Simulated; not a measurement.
# Hg8Sc4, PBE: a self-consistent calculation at fixed positions

Program: an electronic-structure code (development build), plane waves with its own PAW datasets. The cell is a known structure type with other elements put in, then strained and with its atoms displaced. It was generated, and needn't be a real material.

## Input

Lengths are in Å, energies in eV and positions fractional. Keys for the starting density, mixing and convergence are left out.

```yaml
crystal:
  lattice:
    - [5.928756, -0.046131, -0.045588]
    - [-3.004329, 5.309151, -0.23403]
    - [-0.074311, -0.4834, 9.64773]
  atoms:
    - { symbol: Hg, position: [0.002093, 0.010201, 0.007434] }
    - { symbol: Hg, position: [0.976488, 0.987557, 0.496794] }
    - { symbol: Sc, position: [0.330789, 0.678874, 0.057928] }
    - { symbol: Sc, position: [0.667028, 0.330858, 0.572678] }
    - { symbol: Sc, position: [0.337534, 0.66088, 0.434713] }
    - { symbol: Sc, position: [0.668849, 0.324385, 0.931688] }
    - { symbol: Hg, position: [0.845683, 0.64632, 0.248439] }
    - { symbol: Hg, position: [0.165546, 0.810585, 0.743719] }
    - { symbol: Hg, position: [0.317955, 0.16827, 0.253128] }
    - { symbol: Hg, position: [0.178949, 0.339549, 0.758247] }
    - { symbol: Hg, position: [0.836131, 0.159458, 0.25509] }
    - { symbol: Hg, position: [0.687215, 0.823225, 0.759069] }
kpoints:
  mp_grid: { grid: [4, 4, 2], shift: [0.5, 0.0, 0.0] }
magnetization:
  spin_polarized: false
scf:
  occupations: { method: fermi_dirac }
  lower_state_search: "off"
hamiltonian:
  pseudopotentials: { kind: paw }
  xc: pbe
basis:
  ecutwfc: 420
```

## Result

- Free energy: -119050.9908 eV per cell, -9920.9159 eV per atom (its zero depends on the PAW datasets)
- Energy extrapolated to zero smearing: -119050.7665 eV per cell
- Valence electrons: 204
- k-points at the start of the run: 16
- Spin: not polarised

Electrons near each atom are the smooth valence density's integral over a sphere (radii in Å: Hg 1.40, Sc 1.40). The spheres may overlap, only waves up to 11 Å⁻¹ are summed, and the values aren't ionic charges.

| Atom | Electrons |
|---|---|
| Hg 1 | 18.62 |
| Hg 2 | 18.58 |
| Sc 3 | 9.22 |
| Sc 4 | 9.22 |
| Sc 5 | 9.22 |
| Sc 6 | 9.22 |
| Hg 7 | 18.58 |
| Hg 8 | 18.58 |
| Hg 9 | 18.61 |
| Hg 10 | 18.58 |
| Hg 11 | 18.61 |
| Hg 12 | 18.61 |

Long-wave Fourier components of the smooth valence density, as its integral over the cell times exp(-iG·r), in electrons:

| h k l | d, Å | Re | Im |
|---|---|---|---|
| 0 0 1 | 9.612 | 0.80 | -0.28 |
| 0 1 0 | 5.266 | 29.1 | 1.10 |
| 1 -1 0 | 5.202 | 32.8 | 1.36 |
| 1 0 0 | 5.130 | 36.6 | 1.20 |
| 0 1 -1 | 4.823 | 19.3 | 2.09 |
| 0 0 2 | 4.806 | -42.8 | 3.05 |
| 1 0 -1 | 4.647 | -14.5 | 1.11 |
| 1 -1 1 | 4.642 | -15.6 | 1.08 |
| 1 -1 -1 | 4.511 | 15.5 | 0.69 |
| 0 1 1 | 4.438 | -18.6 | -5.20 |
| 1 0 1 | 4.413 | 14.4 | -5.29 |
| 0 1 -2 | 3.738 | 7.50 | 1.09 |
| 1 0 -2 | 3.622 | 2.21 | 3.46 |
| 1 -1 2 | 3.592 | -1.47 | 5.63 |

This state isn't known to be the ground state.
